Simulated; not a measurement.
# Al2P2O8, r2SCAN: a self-consistent calculation at fixed positions

Program: an electronic-structure code (development build), plane waves with its own PAW datasets. The cell is strained, with displaced atoms. It was generated, and needn't be a real material.

## Input

Lengths are in Å, energies in eV and positions fractional. Keys for the starting density, mixing and convergence are left out.

```yaml
crystal:
  lattice:
    - [2.522878, 4.43413, -0.071922]
    - [-2.565482, 4.458727, 0.046114]
    - [-0.19321, -0.02439, 8.44198]
  atoms:
    - { symbol: Al, position: [0.365373, 0.307332, 0.074989] }
    - { symbol: Al, position: [0.698558, 0.632312, 0.568426] }
    - { symbol: P, position: [0.343404, 0.304466, 0.434068] }
    - { symbol: P, position: [0.640819, 0.670505, 0.933727] }
    - { symbol: O, position: [0.303813, 0.353885, 0.255751] }
    - { symbol: O, position: [0.662758, 0.670453, 0.751243] }
    - { symbol: O, position: [0.489947, 0.971042, 0.002254] }
    - { symbol: O, position: [0.025597, 0.501777, 0.501325] }
    - { symbol: O, position: [0.511127, 0.504789, 0.014368] }
    - { symbol: O, position: [0.517947, 0.01185, 0.50177] }
    - { symbol: O, position: [0.969207, 0.504816, 0.996913] }
    - { symbol: O, position: [0.468994, 0.52913, 0.491051] }
kpoints:
  mp_grid: { grid: [4, 4, 2], shift: [0.0, 0.0, 0.0] }
magnetization:
  spin_polarized: false
scf:
  occupations: { method: fermi_dirac, width: 0.1022 }
  lower_state_search: "off"
hamiltonian:
  pseudopotentials: { kind: paw }
  xc: r2scan
basis:
  ecutwfc: 500
```

## Result

- Free energy: -7157.7359 eV per cell, -596.4780 eV per atom (its zero depends on the PAW datasets)
- Energy extrapolated to zero smearing: -7157.7359 eV per cell
- Valence electrons: 64
- k-points at the start of the run: 20
- Spin: not polarised

Electrons near each atom are the smooth valence density's integral over a sphere (radii in Å: Al 1.40, P 1.39, O 0.95). The spheres may overlap, only waves up to 11 Å⁻¹ are summed, and the values aren't ionic charges.

| Atom | Electrons |
|---|---|
| Al 1 | 5.76 |
| Al 2 | 6.27 |
| P 3 | 10.04 |
| P 4 | 10.40 |
| O 5 | 6.12 |
| O 6 | 6.09 |
| O 7 | 6.14 |
| O 8 | 6.10 |
| O 9 | 6.14 |
| O 10 | 6.16 |
| O 11 | 6.03 |
| O 12 | 5.98 |

Long-wave Fourier components of the smooth valence density, as the integral over the cell of the density times exp(-iG·r), in electrons:

| h k l | d, Å | Re | Im |
|---|---|---|---|
| 0 0 1 | 8.435 | -0.23 | -0.78 |
| 1 1 0 | 4.446 | -19.8 | -1.27 |
| 0 1 0 | 4.433 | -20.3 | 2.08 |
| 1 0 0 | 4.395 | -19.6 | -0.66 |
| 0 0 2 | 4.218 | 26.0 | 1.99 |
| 0 1 1 | 3.985 | -11.1 | 4.30 |
| 1 0 -1 | 3.968 | 11.2 | 4.48 |
| 1 1 -1 | 3.943 | -10.6 | -6.48 |
| 1 1 1 | 3.923 | 11.5 | -7.35 |
| 0 1 -1 | 3.865 | 10.8 | 2.15 |
| 1 0 1 | 3.831 | -11.8 | 4.40 |
| 0 1 2 | 3.114 | -5.19 | 0.39 |
| 1 0 -2 | 3.111 | -7.18 | 0.72 |
| 1 1 -2 | 3.069 | -5.26 | 0.52 |

This state isn't known to be the ground state.
